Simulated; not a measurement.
# Se10Ge2, a composed functional: a self-consistent calculation at fixed positions

Program: an electronic-structure code (development build), plane waves with its own PAW datasets. The cell is a known structure type with other elements put in, at an estimated volume, with no exact symmetry. It was generated, and needn't be a real material.

## Input

Lengths are in Å, energies in eV and positions fractional. Keys for the starting density, mixing and convergence are left out.

```yaml
crystal:
  lattice:
    - [3.72878172, 6.53780036, 0.01936275]
    - [-3.52698839, 6.42129475, -0.25485957]
    - [0.29326103, -0.14540346, 8.05534843]
  atoms:
    - { symbol: Se, position: [0.357264, 0.333893, 0.542658] }
    - { symbol: Se, position: [0.682717, 0.647518, 0.031556] }
    - { symbol: Se, position: [0.331961, 0.328771, 0.961109] }
    - { symbol: Se, position: [0.691935, 0.660229, 0.458317] }
    - { symbol: Ge, position: [0.328368, 0.325423, 0.255724] }
    - { symbol: Ge, position: [0.651784, 0.65911, 0.731574] }
    - { symbol: Se, position: [0.147452, 0.160206, 0.244562] }
    - { symbol: Se, position: [0.851356, 0.308431, 0.734632] }
    - { symbol: Se, position: [0.68514, 0.162423, 0.247688] }
    - { symbol: Se, position: [0.847219, 0.826666, 0.747379] }
    - { symbol: Se, position: [0.165543, 0.681951, 0.25079] }
    - { symbol: Se, position: [0.300795, 0.862951, 0.759546] }
kpoints:
  mp_grid: { grid: [3, 3, 3], shift: [0.0, 0.5, 0.0] }
magnetization:
  spin_polarized: false
scf:
  occupations: { method: fermi_dirac }
  lower_state_search: "off"
hamiltonian:
  pseudopotentials: { kind: paw }
  xc:
    exchange: { pbe: { weight: 1.0, kappa: 1.253, mu: 0.2703 } }
    correlation: lda
basis:
  ecutwfc: 420
```

## Result

- Free energy: -64104.5432 eV per cell, -5342.0453 eV per atom (its zero depends on the PAW datasets)
- Energy extrapolated to zero smearing: -64104.2224 eV per cell
- Valence electrons: 188
- k-points at the start of the run: 14
- Spin: not polarised

Electrons near each atom are the smooth valence density's integral over a sphere (radii in Å: Se 1.40, Ge 1.40). The spheres may overlap, only waves up to 11 Å⁻¹ are summed, and the values aren't ionic charges.

| Atom | Electrons |
|---|---|
| Se 1 | 14.79 |
| Se 2 | 14.72 |
| Se 3 | 14.76 |
| Se 4 | 14.90 |
| Ge 5 | 13.65 |
| Ge 6 | 13.69 |
| Se 7 | 14.88 |
| Se 8 | 14.94 |
| Se 9 | 14.83 |
| Se 10 | 14.78 |
| Se 11 | 14.89 |
| Se 12 | 14.89 |

Long-wave Fourier components of the smooth valence density, as its integral over the cell times exp(-iG·r), in electrons:

| h k l | d, Å | Re | Im |
|---|---|---|---|
| 0 0 1 | 8.034 | -1.81 | 0.59 |
| 1 1 0 | 6.474 | -20.4 | -1.49 |
| 1 0 0 | 6.410 | -17.9 | 0.91 |
| 0 1 0 | 6.229 | -22.8 | -3.13 |
| 1 1 -1 | 5.137 | -30.5 | -1.33 |
| 0 1 -1 | 5.133 | 31.5 | -1.19 |
| 1 0 1 | 5.131 | -27.2 | -5.13 |
| 1 1 1 | 4.950 | 29.5 | -1.53 |
| 1 0 -1 | 4.899 | 28.7 | -3.42 |
| 0 1 1 | 4.737 | -27.8 | 0.25 |
| 0 0 2 | 4.017 | -52.7 | -3.26 |
| 2 1 0 | 3.763 | 45.2 | -7.70 |
| 1 2 0 | 3.653 | 45.0 | -2.35 |
| 1 -1 0 | 3.619 | 45.5 | -8.26 |

This state isn't known to be the ground state.
